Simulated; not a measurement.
# Co2Nb2O8, PBE: a self-consistent calculation at fixed positions

Program: an electronic-structure code (development build), plane waves with its own PAW datasets. The cell is a slab in vacuum. It was generated, and needn't be a real material.

## Input

Lengths are in Å, energies in eV and positions fractional. Keys for the starting density, mixing and convergence are left out.

```yaml
crystal:
  lattice:
    - [6.639178, 0.0, 0.0]
    - [-0.076533, -3.794448, 0.0]
    - [0.0, 0.0, 22.37646718]
  atoms:
    - { symbol: Co, position: [0.648511, 0.924928, 0.51410388], spin: 0.16 }
    - { symbol: Co, position: [0.963895, 0.4091, 0.57311717], spin: 0.16 }
    - { symbol: Nb, position: [0.117479, 0.915582, 0.46770632], spin: 0.16 }
    - { symbol: Nb, position: [0.474238, 0.43919, 0.62013664], spin: 0.16 }
    - { symbol: O, position: [0.94497, 0.899889, 0.5511167], spin: 0.16 }
    - { symbol: O, position: [0.671694, 0.463387, 0.53648166], spin: 0.16 }
    - { symbol: O, position: [0.533677, 0.937011, 0.59803917], spin: 0.16 }
    - { symbol: O, position: [0.073721, 0.430713, 0.48451302], spin: 0.16 }
    - { symbol: O, position: [0.778868, 0.949559, 0.44094654], spin: 0.16 }
    - { symbol: O, position: [0.126468, 0.899945, 0.37986336], spin: 0.16 }
    - { symbol: O, position: [0.378334, 0.919285, 0.4798644], spin: 0.16 }
    - { symbol: O, position: [0.215627, 0.457473, 0.60639193], spin: 0.16 }
kpoints:
  mp_grid: { grid: [3, 5, 1], shift: [0.0, 0.5, 0.0] }
magnetization:
  spin_polarized: true
scf:
  occupations: { method: fermi_dirac, width: 0.0452 }
  lower_state_search: "off"
hamiltonian:
  pseudopotentials: { kind: paw }
  xc: pbe
efield:
  axis: 3
  dipole_correction: true
basis:
  ecutwfc: 420
```

## Result

- Free energy: -23890.9327 eV per cell, -1990.9111 eV per atom (its zero depends on the PAW datasets)
- Valence electrons: 108
- Spin: collinear
- Total spin moment of the cell: about 2.8 μB

Electrons near each atom are the smooth valence density's integral over a sphere (radii in Å: Co 1.39, Nb 1.40, O 0.95). The spheres may overlap, only waves up to 11 Å⁻¹ are summed, and the values aren't ionic charges. The spin moments are the program's own, from other spheres that don't overlap.

| Atom | Electrons | Spin moment, μB |
|---|---|---|
| Co 1 | 17.32 | 0.62 |
| Co 2 | 17.01 | 1.28 |
| Nb 3 | 12.31 | -0.04 |
| Nb 4 | 11.92 | -0.22 |
| O 5 | 5.65 | -0.01 |
| O 6 | 5.62 | -0.01 |
| O 7 | 5.75 | 0.02 |
| O 8 | 5.79 | 0.10 |
| O 9 | 5.40 | 0.50 |
| O 10 | 5.36 | 0.70 |
| O 11 | 5.75 | 0.07 |
| O 12 | 5.79 | 0.04 |

Long-wave Fourier components of the smooth valence density, as its integral over the cell times exp(-iG·r), in electrons:

| h k l | d, Å | Re | Im |
|---|---|---|---|
| 0 0 1 | 22.377 | -96.6 | 17.8 |
| 0 0 2 | 11.188 | 67.7 | -28.2 |
| 0 0 3 | 7.459 | -33.9 | 27.9 |
| 1 0 0 | 6.638 | 7.58 | 4.59 |
| 1 0 1 | 6.364 | -11.5 | -13.7 |
| 1 0 -1 | 6.364 | -4.76 | 1.01 |
| 1 0 2 | 5.709 | 15.5 | 19.7 |
| 1 0 -2 | 5.709 | 2.01 | 0.91 |
| 0 0 4 | 5.594 | 7.75 | -18.7 |
| 1 0 3 | 4.959 | -17.1 | -18.1 |
| 1 0 -3 | 4.959 | 2.82 | -8.71 |
| 0 0 5 | 4.475 | 4.41 | 5.72 |
| 1 0 4 | 4.278 | 15.1 | 9.51 |
| 1 0 -4 | 4.278 | -10.9 | 16.3 |

This state isn't known to be the ground state.
